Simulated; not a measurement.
# Se16Ti4Zr4, r2SCAN: a self-consistent calculation at fixed positions

Program: an electronic-structure code (development build), plane waves with its own PAW datasets. The cell is a slab in vacuum. It was generated, and needn't be a real material.

## Input

Lengths are in Å, energies in eV and positions fractional. Keys for the starting density, mixing and convergence are left out.

```yaml
crystal:
  lattice:
    - [6.089677, 0.0, 0.0]
    - [0.037336, 7.074451, 0.0]
    - [0.0, 0.0, 28.53478953]
  atoms:
    - { symbol: Se, position: [0.246688, 0.273502, 0.30011716] }
    - { symbol: Se, position: [0.26094, 0.025977, 0.40294719] }
    - { symbol: Se, position: [0.264982, 0.765749, 0.51717722] }
    - { symbol: Se, position: [0.26789, 0.485099, 0.62673932] }
    - { symbol: Se, position: [0.753438, 0.535859, 0.3354854] }
    - { symbol: Se, position: [0.765547, 0.280751, 0.44077395] }
    - { symbol: Se, position: [0.768096, 0.00487, 0.55326783] }
    - { symbol: Se, position: [0.771782, 0.749318, 0.66547941] }
    - { symbol: Ti, position: [0.0088, 0.774618, 0.37073408] }
    - { symbol: Ti, position: [0.01502, 0.514304, 0.48354099] }
    - { symbol: Ti, position: [0.023017, 0.246427, 0.59355725] }
    - { symbol: Ti, position: [0.04232, 0.976889, 0.69793413] }
    - { symbol: Se, position: [0.243971, 0.787095, 0.29788199] }
    - { symbol: Se, position: [0.252299, 0.528247, 0.40694176] }
    - { symbol: Se, position: [0.281552, 0.26427, 0.51746783] }
    - { symbol: Se, position: [0.270772, 0.996185, 0.62739858] }
    - { symbol: Se, position: [0.759617, 0.035961, 0.33536833] }
    - { symbol: Se, position: [0.7623, 0.776063, 0.44346412] }
    - { symbol: Se, position: [0.784864, 0.500639, 0.5557197] }
    - { symbol: Se, position: [0.778181, 0.254728, 0.66601412] }
    - { symbol: Zr, position: [0.994552, 0.272271, 0.37062697] }
    - { symbol: Zr, position: [0.013716, 0.0195, 0.48201573] }
    - { symbol: Zr, position: [0.01544, 0.756094, 0.59305409] }
    - { symbol: Zr, position: [0.034494, 0.490994, 0.70211801] }
kpoints:
  mp_grid: { grid: [3, 3, 1], shift: [0.0, 0.5, 0.0] }
magnetization:
  spin_polarized: false
scf:
  occupations: { method: fermi_dirac }
  lower_state_search: "off"
hamiltonian:
  pseudopotentials: { kind: paw }
  xc: r2scan
efield:
  axis: 3
  dipole_correction: true
  amplitude: -0.184
basis:
  ecutwfc: 500
```

## Result

- Free energy: -114467.6949 eV per cell, -4769.4873 eV per atom (its zero depends on the PAW datasets)
- Energy extrapolated to zero smearing: -114467.3876 eV per cell
- Valence electrons: 352
- k-points at the start of the run: 5
- Spin: not polarised

Electrons near each atom are the smooth valence density's integral over a sphere (radii in Å: Se 1.40, Ti 1.40, Zr 1.40). The spheres may overlap, only waves up to 11 Å⁻¹ are summed, and the values aren't ionic charges.

| Atom | Electrons |
|---|---|
| Se 1 | 14.76 |
| Se 2 | 15.18 |
| Se 3 | 15.22 |
| Se 4 | 15.24 |
| Se 5 | 14.98 |
| Se 6 | 15.25 |
| Se 7 | 15.25 |
| Se 8 | 15.23 |
| Ti 9 | 10.98 |
| Ti 10 | 10.89 |
| Ti 11 | 10.97 |
| Ti 12 | 10.71 |
| Se 13 | 14.69 |
| Se 14 | 15.13 |
| Se 15 | 15.12 |
| Se 16 | 15.28 |
| Se 17 | 15.04 |
| Se 18 | 15.14 |
| Se 19 | 15.23 |
| Se 20 | 15.16 |
| Zr 21 | 10.41 |
| Zr 22 | 10.18 |
| Zr 23 | 10.27 |
| Zr 24 | 10.00 |

Long-wave Fourier components of the smooth valence density, as its integral over the cell times exp(-iG·r), in electrons:

| h k l | d, Å | Re | Im |
|---|---|---|---|
| 0 0 1 | 28.535 | -249 | -6.55 |
| 0 0 2 | 14.267 | 44.8 | 3.42 |
| 0 0 3 | 9.512 | 73.8 | 5.02 |
| 0 0 4 | 7.134 | -46.9 | -6.16 |
| 0 1 0 | 7.074 | 1.34 | -0.74 |
| 0 1 1 | 6.867 | -0.06 | -0.39 |
| 0 1 -1 | 6.867 | -0.45 | 2.35 |
| 0 1 2 | 6.338 | -2.83 | -0.48 |
| 0 1 -2 | 6.338 | -1.00 | -1.17 |
| 1 0 0 | 6.090 | 84.1 | -9.35 |
| 1 0 1 | 5.955 | -71.7 | 16.7 |
| 1 0 -1 | 5.955 | -44.4 | -9.70 |
| 0 0 5 | 5.707 | -26.2 | -1.56 |
| 0 1 3 | 5.676 | 4.80 | 1.00 |

This state isn't known to be the ground state.
